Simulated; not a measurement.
# Dy4Pd2Li2, PBE +U: a self-consistent calculation at fixed positions

Program: an electronic-structure code (development build), plane waves with its own PAW datasets. The cell is a known structure type with other elements put in, at an estimated volume. It was generated, and needn't be a real material.

## Input

Lengths are in Å, energies in eV and positions fractional. Keys for the starting density, mixing and convergence are left out.

```yaml
crystal:
  lattice:
    - [1.65921045, 2.87383275, 0.0]
    - [-1.65921045, 2.87383275, 0.0]
    - [0.0, 0.0, 14.66940523]
  atoms:
    - { symbol: Dy, position: [0.3333, 0.3334, 0.141], spin: 5.0 }
    - { symbol: Dy, position: [0.6666, 0.6667, 0.641], spin: -5.0 }
    - { symbol: Dy, position: [0.3333, 0.3334, 0.359], spin: 5.0 }
    - { symbol: Dy, position: [0.6667, 0.6667, 0.859], spin: -5.0 }
    - { symbol: Pd, position: [0.0, 0.0, 0.25], spin: 1.0 }
    - { symbol: Pd, position: [0.0, 0.0, 0.75], spin: -1.0 }
    - { symbol: Li, position: [0.0, 0.0, 0.0], spin: 0.0 }
    - { symbol: Li, position: [0.0, 0.0, 0.5], spin: 0.0 }
kpoints:
  mp_grid: { grid: [6, 6, 2], shift: [0.0, 0.0, 0.5] }
magnetization:
  spin_polarized: true
scf:
  occupations: { method: fermi_dirac }
hamiltonian:
  pseudopotentials: { kind: paw }
  xc: pbe
  hubbard:
    projectors: all-electron-ortho-atomic
    sites:
      - { species: Dy, l: f, u_eff: 2.14 }
      - { species: Pd, l: d, u_eff: 2.56 }
basis:
  ecutwfc: 420
```

## Result

- Free energy: -56767.2380 eV per cell, -7095.9048 eV per atom (its zero depends on the PAW datasets)
- Energy extrapolated to zero smearing: -56767.0946 eV per cell
- Valence electrons: 122
- k-points at the start of the run: 21
- Spin: collinear
- Total spin moment of the cell: about 0.0 μB

Electrons near each atom are the smooth valence density's integral over a sphere (radii in Å: Dy 1.40, Pd 1.40, Li 1.40). The spheres may overlap, only waves up to 11 Å⁻¹ are summed, and the values aren't ionic charges. The spin moments are the program's own, from other spheres that don't overlap.

| Atom | Electrons | Spin moment, μB |
|---|---|---|
| Dy 1 | 18.34 | 4.79 |
| Dy 2 | 18.34 | -4.79 |
| Dy 3 | 18.34 | 4.79 |
| Dy 4 | 18.34 | -4.79 |
| Pd 5 | 18.15 | 0.01 |
| Pd 6 | 18.15 | -0.01 |
| Li 7 | 2.91 | 0.00 |
| Li 8 | 2.91 | 0.00 |

Long-wave Fourier components of the smooth valence density, as its integral over the cell times exp(-iG·r), in electrons:

| h k l | d, Å | Re | Im |
|---|---|---|---|
| 0 0 2 | 7.335 | -42.4 | 0.00 |
| 0 0 4 | 3.667 | -21.7 | 0.00 |
| 0 1 0 | 2.874 | 1.78 | 0.01 |
| 1 1 0 | 2.874 | 1.80 | 0.01 |
| 1 0 0 | 2.874 | 1.80 | -0.01 |
| 0 1 1 | 2.820 | -32.2 | 0.01 |
| 0 1 -1 | 2.820 | 32.2 | -0.01 |
| 1 1 1 | 2.820 | 32.2 | 0.00 |
| 1 1 -1 | 2.820 | -32.2 | 0.01 |
| 1 0 1 | 2.820 | -32.2 | 0.00 |
| 1 0 -1 | 2.820 | 32.2 | 0.01 |
| 0 1 2 | 2.676 | -13.1 | 0.00 |
| 0 1 -2 | 2.676 | -13.1 | 0.00 |
| 1 1 2 | 2.676 | -13.1 | -0.01 |

This state isn't known to be the ground state. An open f shell has many self-consistent states, and a run often ends in a higher one.
